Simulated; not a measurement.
# O3, r2SCAN: a self-consistent calculation at fixed positions

Program: an electronic-structure code (development build), plane waves with its own PAW datasets. The system is an isolated atom, molecule or cluster in a periodic box.

## Input

Lengths are in Å, energies in eV and positions fractional. Keys for the starting density, mixing and convergence are left out.

```yaml
crystal:
  lattice:
    - [9.674417, 0.0, 0.0]
    - [0.0, 9.988313, 0.0]
    - [0.0, 0.0, 9.711976]
  atoms:
    - { symbol: O, position: [0.467414248, 0.547009311, 0.489901275] }
    - { symbol: O, position: [0.547596829, 0.561814217, 0.549346404] }
    - { symbol: O, position: [0.452403171, 0.438185783, 0.450653596] }
kpoints:
  mp_grid: { grid: [1, 1, 1], shift: [0.0, 0.0, 0.0] }
magnetization:
  spin_polarized: false
scf:
  occupations: { method: gaussian, width: 0.0215 }
  lower_state_search: "off"
hamiltonian:
  pseudopotentials: { kind: paw }
  xc: r2scan
basis:
  ecutwfc: 500
```

## Result

- Free energy: -1691.3989 eV per cell, -563.7996 eV per atom (its zero depends on the PAW datasets)
- Energy extrapolated to zero smearing: -1691.3989 eV per cell
- Valence electrons: 18
- k-points at the start of the run: 1
- Spin: not polarised

Electrons near each atom are the smooth valence density's integral over a sphere (radii in Å: O 0.95). The spheres may overlap, only waves up to 11 Å⁻¹ are summed, and the values aren't ionic charges.

| Atom | Electrons |
|---|---|
| O 1 | 7.69 |
| O 2 | 7.00 |
| O 3 | 6.27 |

Long-wave Fourier components of the smooth valence density, as its integral over the cell times exp(-iG·r), in electrons:

| h k l | d, Å | Re | Im |
|---|---|---|---|
| 0 1 0 | 9.988 | -16.2 | 1.52 |
| 0 0 1 | 9.712 | -16.8 | -0.40 |
| 1 0 0 | 9.674 | -16.7 | -1.17 |
| 0 1 1 | 6.963 | 13.9 | -1.10 |
| 0 1 -1 | 6.963 | 16.4 | -1.86 |
| 1 1 0 | 6.949 | 14.1 | -0.37 |
| 1 -1 0 | 6.949 | 16.0 | 2.53 |
| 1 0 1 | 6.854 | 14.4 | 1.49 |
| 1 0 -1 | 6.854 | 16.8 | 0.75 |
| 1 1 1 | 5.652 | -11.0 | 0.00 |
| 1 1 -1 | 5.652 | -15.5 | 0.75 |
| 1 -1 1 | 5.652 | -15.1 | -2.77 |
| 1 -1 -1 | 5.652 | -14.9 | -2.13 |
| 0 2 0 | 4.994 | 11.7 | -2.66 |

This state isn't known to be the ground state.
